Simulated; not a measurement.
# Si2Ni2Ce, PBE +U: a self-consistent calculation at fixed positions

Program: an electronic-structure code (development build), plane waves with its own PAW datasets. The cell matches entry 1540265 of the Crystallography Open Database, at 1.031 times its volume per atom.

## Input

Lengths are in Å, energies in eV and positions fractional. Keys for the starting density, mixing and convergence are left out.

```yaml
crystal:
  lattice:
    - [-2.03812349, 2.03812349, 4.83896481]
    - [2.03812349, -2.03812349, 4.83896481]
    - [2.03812349, 2.03812349, -4.83896481]
  atoms:
    - { symbol: Si, position: [0.371, 0.371, 0.0] }
    - { symbol: Si, position: [0.629, 0.629, 0.0] }
    - { symbol: Ni, position: [0.75, 0.25, 0.5] }
    - { symbol: Ni, position: [0.25, 0.75, 0.5] }
    - { symbol: Ce, position: [0.0, 0.0, 0.0] }
kpoints:
  mp_grid: { grid: [5, 5, 6], shift: [0.0, 0.0, 0.5] }
magnetization:
  spin_polarized: true
scf:
  occupations: { method: fermi_dirac, width: 0.1432 }
hamiltonian:
  pseudopotentials: { kind: paw }
  xc: pbe
  hubbard:
    projectors: all-electron-ortho-atomic
    sites:
      - { species: Ce, l: f, u_eff: 2.64 }
      - { species: Ni, l: d, u_eff: 4.96 }
basis:
  ecutwfc: 420
```

## Result

- Free energy: -19525.4266 eV per cell, -3905.0853 eV per atom (its zero depends on the PAW datasets)
- Energy extrapolated to zero smearing: -19525.3185 eV per cell
- Valence electrons: 56
- k-points at the start of the run: 75 (the crystal's symmetry wasn't imposed)
- Spin: collinear
- Total spin moment of the cell: about 1.0 μB

Electrons near each atom are the smooth valence density's integral over a sphere (radii in Å: Si 1.40, Ni 1.38, Ce 1.40). The spheres may overlap, only waves up to 11 Å⁻¹ are summed, and the values aren't ionic charges. The spin moments are the program's own, from other spheres that don't overlap.

| Atom | Electrons | Spin moment, μB |
|---|---|---|
| Si 1 | 3.55 | 0.00 |
| Si 2 | 3.55 | 0.00 |
| Ni 3 | 17.95 | 0.00 |
| Ni 4 | 17.95 | 0.00 |
| Ce 5 | 9.36 | 0.92 |

Long-wave Fourier components of the smooth valence density, as its integral over the cell times exp(-iG·r), in electrons:

| h k l | d, Å | Re | Im |
|---|---|---|---|
| 1 1 -1 | 4.839 | -24.4 | 0.00 |
| 0 1 0 | 3.757 | 3.83 | 0.00 |
| 0 1 -1 | 3.757 | 3.83 | 0.00 |
| 1 0 0 | 3.757 | 3.83 | 0.00 |
| 1 0 -1 | 3.757 | 3.83 | 0.00 |
| 0 0 1 | 2.882 | -20.8 | 0.00 |
| 1 -1 0 | 2.882 | -20.8 | 0.00 |
| 1 2 -2 | 2.530 | 4.07 | 0.00 |
| 1 2 -1 | 2.530 | 4.08 | 0.00 |
| 2 1 -2 | 2.530 | 4.08 | 0.00 |
| 2 1 -1 | 2.530 | 4.06 | 0.00 |
| 0 2 -1 | 2.476 | 27.6 | 0.00 |
| 1 1 0 | 2.476 | 27.6 | 0.00 |
| 1 1 -2 | 2.476 | 27.6 | 0.00 |

This state isn't known to be the ground state. An open f shell has many self-consistent states, and a run often ends in a higher one.
